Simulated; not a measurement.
# Ca3OGe, a composed functional: a self-consistent calculation at fixed positions

Program: an electronic-structure code (development build), plane waves with its own PAW datasets. The cell matches entry 8104194 of the Crystallography Open Database, at 1.004 times its volume per atom.

## Input

Lengths are in Å, energies in eV and positions fractional. Keys for the starting density, mixing and convergence are left out.

```yaml
crystal:
  lattice:
    - [4.733929, 0.0, 0.0]
    - [0.0, 4.733929, 0.0]
    - [0.0, 0.0, 4.733929]
  atoms:
    - { symbol: Ca, position: [0.5, 0.5, 0.0] }
    - { symbol: Ca, position: [0.0, 0.5, 0.5] }
    - { symbol: Ca, position: [0.5, 0.0, 0.5] }
    - { symbol: O, position: [0.5, 0.5, 0.5] }
    - { symbol: Ge, position: [0.0, 0.0, 0.0] }
kpoints:
  mp_grid: { grid: [2, 2, 2], shift: [0, 0, 0] }
magnetization:
  spin_polarized: false
scf:
  occupations: { method: fermi_dirac }
hamiltonian:
  pseudopotentials: { kind: paw }
  xc: { preset: r2scan0, exx: 0.19 }
basis:
  ecutwfc: 500
```

## Result

The hybrid ran on the mesh above. Its free energy and density were then corrected to a 4×4×4 mesh, by adding the change that an r2SCAN run showed between the two meshes.

- Free energy: -10341.0266 eV per cell, -2068.2053 eV per atom (its zero depends on the PAW datasets)
- Valence electrons: 50
- k-points at the start of the run: 4
- Spin: not polarised

Electrons near each atom are the smooth valence density's integral over a sphere (radii in Å: Ca 1.40, O 0.95, Ge 1.40). The spheres may overlap, only waves up to 11 Å⁻¹ are summed, and the values aren't ionic charges.

| Atom | Electrons |
|---|---|
| Ca 1 | 8.50 |
| Ca 2 | 8.50 |
| Ca 3 | 8.50 |
| O 4 | 5.75 |
| Ge 5 | 12.89 |

Long-wave Fourier components of the smooth valence density, as its integral over the cell times exp(-iG·r), in electrons:

| h k l | d, Å | Re | Im |
|---|---|---|---|
| 0 0 1 | 4.734 | -0.88 | 0.00 |
| 0 1 0 | 4.734 | -0.88 | 0.00 |
| 1 0 0 | 4.734 | -0.88 | 0.00 |
| 0 1 1 | 3.347 | 9.18 | 0.00 |
| 0 1 -1 | 3.347 | 9.18 | 0.00 |
| 1 0 1 | 3.347 | 9.18 | 0.00 |
| 1 0 -1 | 3.347 | 9.18 | 0.00 |
| 1 1 0 | 3.347 | 9.18 | 0.00 |
| 1 -1 0 | 3.347 | 9.18 | 0.00 |
| 1 1 1 | 2.733 | 20.2 | 0.00 |
| 1 1 -1 | 2.733 | 20.2 | 0.00 |
| 1 -1 1 | 2.733 | 20.2 | 0.00 |
| 1 -1 -1 | 2.733 | 20.2 | 0.00 |
| 0 0 2 | 2.367 | 25.4 | 0.00 |

This state isn't known to be the ground state.
